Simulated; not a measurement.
# AgCd2Au, PBE: a self-consistent calculation at fixed positions

Program: an electronic-structure code (development build), plane waves with its own PAW datasets. The cell matches entry 2310024 of the Crystallography Open Database, at 0.995 times its volume per atom.

## Input

Lengths are in Å, energies in eV and positions fractional. Keys for the starting density, mixing and convergence are left out.

```yaml
crystal:
  lattice:
    - [0.0, 3.317162, 3.317162]
    - [3.317162, 0.0, 3.317162]
    - [3.317162, 3.317162, 0.0]
  atoms:
    - { symbol: Ag, position: [0.0, 0.0, 0.0] }
    - { symbol: Cd, position: [0.25, 0.25, 0.25] }
    - { symbol: Cd, position: [0.75, 0.75, 0.75] }
    - { symbol: Au, position: [0.5, 0.5, 0.5] }
kpoints:
  mp_grid: { grid: [5, 5, 5], shift: [0.0, 0.0, 0.0] }
magnetization:
  spin_polarized: false
scf:
  occupations: { method: fermi_dirac, width: 0.013 }
  lower_state_search: "off"
hamiltonian:
  pseudopotentials: { kind: paw }
  xc: pbe
basis:
  ecutwfc: 420
```

## Result

- Free energy: -37249.2617 eV per cell, -9312.3154 eV per atom (its zero depends on the PAW datasets)
- Energy extrapolated to zero smearing: -37249.2595 eV per cell
- Valence electrons: 78
- k-points at the start of the run: 10
- Spin: not polarised

Electrons near each atom are the smooth valence density's integral over a sphere (radii in Å: Ag 1.40, Cd 1.40, Au 1.40). The spheres may overlap, only waves up to 11 Å⁻¹ are summed, and the values aren't ionic charges.

| Atom | Electrons |
|---|---|
| Ag 1 | 18.10 |
| Cd 2 | 18.82 |
| Cd 3 | 18.82 |
| Au 4 | 17.87 |

Long-wave Fourier components of the smooth valence density, as the integral over the cell of the density times exp(-iG·r), in electrons:

| h k l | d, Å | Re | Im |
|---|---|---|---|
| 0 1 0 | 3.830 | 0.62 | 0.00 |
| 1 0 0 | 3.830 | 0.62 | 0.00 |
| 0 0 1 | 3.830 | 0.62 | 0.00 |
| 1 1 1 | 3.830 | 0.62 | 0.00 |
| 0 1 1 | 3.317 | -2.42 | 0.00 |
| 1 0 1 | 3.317 | -2.42 | 0.00 |
| 1 1 0 | 3.317 | -2.42 | 0.00 |
| 0 1 -1 | 2.346 | 41.0 | 0.00 |
| 1 0 -1 | 2.346 | 41.0 | 0.00 |
| 1 2 1 | 2.346 | 41.0 | 0.00 |
| 1 -1 0 | 2.346 | 41.0 | 0.00 |
| 2 1 1 | 2.346 | 41.0 | 0.00 |
| 1 1 2 | 2.346 | 41.0 | 0.00 |
| 0 1 2 | 2.000 | 1.33 | 0.00 |

This state isn't known to be the ground state.
